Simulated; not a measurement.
# Os4Se8, r2SCAN: a self-consistent calculation at fixed positions

Program: an electronic-structure code (development build), plane waves with its own PAW datasets. The cell is disordered. It was generated, and needn't be a real material.

## Input

Lengths are in Å, energies in eV and positions fractional. Keys for the starting density, mixing and convergence are left out.

```yaml
crystal:
  lattice:
    - [5.210425, 0.242538, -0.92047]
    - [0.937873, 6.894357, 0.519465]
    - [0.061165, 0.365014, 6.667921]
  atoms:
    - { symbol: Os, position: [0.588122, 0.746793, 0.121577] }
    - { symbol: Os, position: [0.965887, 0.552368, 0.829736] }
    - { symbol: Os, position: [0.994673, 0.380196, 0.452619] }
    - { symbol: Os, position: [0.316914, 0.045059, 0.32458] }
    - { symbol: Se, position: [0.772699, 0.133457, 0.208547] }
    - { symbol: Se, position: [0.423734, 0.651661, 0.725447] }
    - { symbol: Se, position: [0.341407, 0.431442, 0.187054] }
    - { symbol: Se, position: [0.040204, 0.863465, 0.041443] }
    - { symbol: Se, position: [0.698777, 0.936424, 0.679581] }
    - { symbol: Se, position: [0.421805, 0.272681, 0.860905] }
    - { symbol: Se, position: [0.002425, 0.781155, 0.440497] }
    - { symbol: Se, position: [0.170759, 0.015242, 0.704588] }
kpoints:
  mp_grid: { grid: [4, 3, 3], shift: [0.5, 0.5, 0.5] }
magnetization:
  spin_polarized: false
scf:
  occupations: { method: fermi_dirac }
  lower_state_search: "off"
hamiltonian:
  pseudopotentials: { kind: paw }
  xc: r2scan
basis:
  ecutwfc: 500
```

## Result

- Free energy: -89398.9361 eV per cell, -7449.9113 eV per atom (its zero depends on the PAW datasets)
- Energy extrapolated to zero smearing: -89398.7565 eV per cell
- Valence electrons: 192
- k-points at the start of the run: 18
- Spin: not polarised

Electrons near each atom are the smooth valence density's integral over a sphere (radii in Å: Os 1.40, Se 1.40). The spheres may overlap, only waves up to 11 Å⁻¹ are summed, and the values aren't ionic charges.

| Atom | Electrons |
|---|---|
| Os 1 | 14.44 |
| Os 2 | 14.50 |
| Os 3 | 14.40 |
| Os 4 | 14.56 |
| Se 5 | 15.01 |
| Se 6 | 15.04 |
| Se 7 | 14.93 |
| Se 8 | 15.12 |
| Se 9 | 15.06 |
| Se 10 | 14.94 |
| Se 11 | 15.09 |
| Se 12 | 15.13 |

Long-wave Fourier components of the smooth valence density, as the integral over the cell of the density times exp(-iG·r), in electrons:

| h k l | d, Å | Re | Im |
|---|---|---|---|
| 0 1 0 | 6.793 | 15.8 | 15.2 |
| 0 0 1 | 6.505 | 3.70 | 2.00 |
| 1 0 0 | 5.132 | 8.68 | -15.2 |
| 0 1 1 | 5.127 | -20.4 | -2.56 |
| 1 1 0 | 4.529 | -4.93 | 17.6 |
| 1 0 -1 | 4.455 | -23.2 | 4.38 |
| 0 1 -1 | 4.361 | 3.92 | 5.06 |
| 1 1 -1 | 3.823 | 4.22 | 21.8 |
| 1 -1 0 | 3.766 | 13.6 | -2.78 |
| 1 0 1 | 3.705 | -12.8 | -2.25 |
| 1 -1 -1 | 3.635 | 9.31 | -4.99 |
| 1 1 1 | 3.619 | 15.2 | 7.06 |
| 0 2 0 | 3.396 | 5.53 | 9.62 |
| 0 0 2 | 3.252 | -31.7 | -7.00 |

This state isn't known to be the ground state.
